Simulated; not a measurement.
# YbZn2Mg2, PBE with spin-orbit coupling: a self-consistent calculation at fixed positions

Program: an electronic-structure code (development build), plane waves with its own PAW datasets. The cell is a known structure type with other elements put in, then strained and with its atoms displaced. It was generated, and needn't be a real material.

## Input

Lengths are in Å, energies in eV and positions fractional. Keys for the starting density, mixing and convergence are left out.

```yaml
crystal:
  lattice:
    - [2.137132, 3.736061, 0.056855]
    - [-2.033918, 3.67647, -0.013967]
    - [0.114574, 0.040058, 6.821744]
  atoms:
    - { symbol: Yb, position: [0.998703, 0.026544, 0.025562], spin: 1, spin_axis: [0.01679, 0.00587, 0.99984] }
    - { symbol: Zn, position: [0.629544, 0.720916, 0.266702] }
    - { symbol: Zn, position: [0.373274, 0.40113, 0.739478] }
    - { symbol: Mg, position: [0.683222, 0.633587, 0.667162] }
    - { symbol: Mg, position: [0.386778, 0.350436, 0.358985] }
kpoints:
  mp_grid: { grid: [5, 5, 3], shift: [0.5, 0.5, 0.5] }
magnetization:
  noncollinear: true
  spin_orbit: true
scf:
  occupations: { method: fermi_dirac }
hamiltonian:
  pseudopotentials: { kind: paw_fr }
  xc: pbe
basis:
  ecutwfc: 420
```

## Result

- Free energy: -24295.1346 eV per cell, -4859.0269 eV per atom (its zero depends on the PAW datasets)
- Energy extrapolated to zero smearing: -24295.0400 eV per cell
- Valence electrons: 68
- k-points at the start of the run: 75
- Spin: spinor wavefunctions, with every site's spin moment under 0.01 μB

Electrons near each atom are the smooth valence density's integral over a sphere (radii in Å: Yb 1.40, Zn 1.40, Mg 1.40). The spheres may overlap, only waves up to 11 Å⁻¹ are summed, and the values aren't ionic charges.

| Atom | Electrons |
|---|---|
| Yb 1 | 21.99 |
| Zn 2 | 11.44 |
| Zn 3 | 11.46 |
| Mg 4 | 9.29 |
| Mg 5 | 9.21 |

Long-wave Fourier components of the smooth valence density, as its integral over the cell times exp(-iG·r), in electrons:

| h k l | d, Å | Re | Im |
|---|---|---|---|
| 0 0 1 | 6.819 | 9.38 | -2.62 |
| 1 1 0 | 3.705 | 10.3 | -0.55 |
| 1 0 0 | 3.677 | -3.79 | 2.27 |
| 0 1 0 | 3.590 | -1.06 | 0.24 |
| 0 0 2 | 3.409 | -6.36 | -4.01 |
| 1 0 1 | 3.285 | 26.2 | -1.55 |
| 1 1 1 | 3.271 | 14.3 | -2.10 |
| 1 1 -1 | 3.241 | 23.6 | -5.49 |
| 0 1 -1 | 3.208 | 18.4 | 6.82 |
| 1 0 -1 | 3.190 | 19.6 | 0.72 |
| 0 1 1 | 3.146 | 25.9 | -11.3 |
| 1 0 2 | 2.545 | 34.2 | -9.68 |
| 1 1 2 | 2.522 | 8.40 | -5.78 |
| 0 1 -2 | 2.502 | 17.6 | -2.55 |

This state isn't known to be the ground state.
